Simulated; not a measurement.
# Be7Rh7, r2SCAN: a self-consistent calculation at fixed positions

Program: an electronic-structure code (development build), plane waves with its own PAW datasets. The cell is a slab in vacuum. It was generated, and needn't be a real material.

## Input

Lengths are in Å, energies in eV and positions fractional. Keys for the starting density, mixing and convergence are left out.

```yaml
crystal:
  lattice:
    - [2.748759, 0.0, 0.0]
    - [-0.080434, 2.71529, 0.0]
    - [0.0, 0.0, 34.64650279]
  atoms:
    - { symbol: Be, position: [0.963768, 0.957087, 0.24533501] }
    - { symbol: Be, position: [0.949321, 0.966474, 0.3194589] }
    - { symbol: Be, position: [0.99219, 0.888326, 0.39682938] }
    - { symbol: Be, position: [0.953716, 0.882999, 0.47685541] }
    - { symbol: Be, position: [0.951843, 0.78596, 0.56286981] }
    - { symbol: Be, position: [0.979681, 0.776934, 0.63789069] }
    - { symbol: Be, position: [0.956073, 0.725506, 0.71435964] }
    - { symbol: Rh, position: [0.492798, 0.507916, 0.27827109] }
    - { symbol: Rh, position: [0.471861, 0.464631, 0.3586058] }
    - { symbol: Rh, position: [0.490743, 0.444823, 0.43785377] }
    - { symbol: Rh, position: [0.466886, 0.310727, 0.52193076] }
    - { symbol: Rh, position: [0.443835, 0.303326, 0.59568424] }
    - { symbol: Rh, position: [0.446696, 0.246808, 0.67562947] }
    - { symbol: Rh, position: [0.395102, 0.252843, 0.75466499] }
kpoints:
  mp_grid: { grid: [7, 7, 1], shift: [0.0, 0.5, 0.0] }
magnetization:
  spin_polarized: false
scf:
  occupations: { method: fermi_dirac, width: 0.013 }
  lower_state_search: "off"
hamiltonian:
  pseudopotentials: { kind: paw }
  xc: r2scan
efield:
  axis: 3
  dipole_correction: true
  amplitude: 0.217
basis:
  ecutwfc: 500
```

## Result

- Free energy: -45565.7807 eV per cell, -3254.6986 eV per atom (its zero depends on the PAW datasets)
- Energy extrapolated to zero smearing: -45565.7771 eV per cell
- Valence electrons: 133
- k-points at the start of the run: 25
- Spin: not polarised

Electrons near each atom are the smooth valence density's integral over a sphere (radii in Å: Be 1.31, Rh 1.40). The spheres may overlap, only waves up to 11 Å⁻¹ are summed, and the values aren't ionic charges.

| Atom | Electrons |
|---|---|
| Be 1 | 2.32 |
| Be 2 | 2.57 |
| Be 3 | 2.64 |
| Be 4 | 2.44 |
| Be 5 | 2.90 |
| Be 6 | 2.59 |
| Be 7 | 2.58 |
| Rh 8 | 16.77 |
| Rh 9 | 16.72 |
| Rh 10 | 16.65 |
| Rh 11 | 16.58 |
| Rh 12 | 16.83 |
| Rh 13 | 16.73 |
| Rh 14 | 16.30 |

Long-wave Fourier components of the smooth valence density, as the integral over the cell of the density times exp(-iG·r), in electrons:

| h k l | d, Å | Re | Im |
|---|---|---|---|
| 0 0 1 | 34.647 | -75.1 | 6.62 |
| 0 0 2 | 17.323 | -13.2 | 1.00 |
| 0 0 3 | 11.549 | 22.7 | -4.01 |
| 0 0 4 | 8.662 | 11.4 | -6.03 |
| 0 0 5 | 6.929 | -8.59 | 6.42 |
| 0 0 6 | 5.774 | -13.8 | 4.39 |
| 0 0 7 | 4.949 | 7.13 | -0.39 |
| 0 0 8 | 4.331 | 7.64 | -11.4 |
| 0 0 9 | 3.850 | 2.69 | 0.15 |
| 0 0 10 | 3.465 | -14.1 | 15.9 |
| 0 0 11 | 3.150 | 0.73 | 8.65 |
| 0 0 12 | 2.887 | 14.1 | -54.7 |
| 1 0 0 | 2.748 | -62.6 | -16.8 |
| 1 0 1 | 2.739 | 45.6 | 5.68 |

This state isn't known to be the ground state.
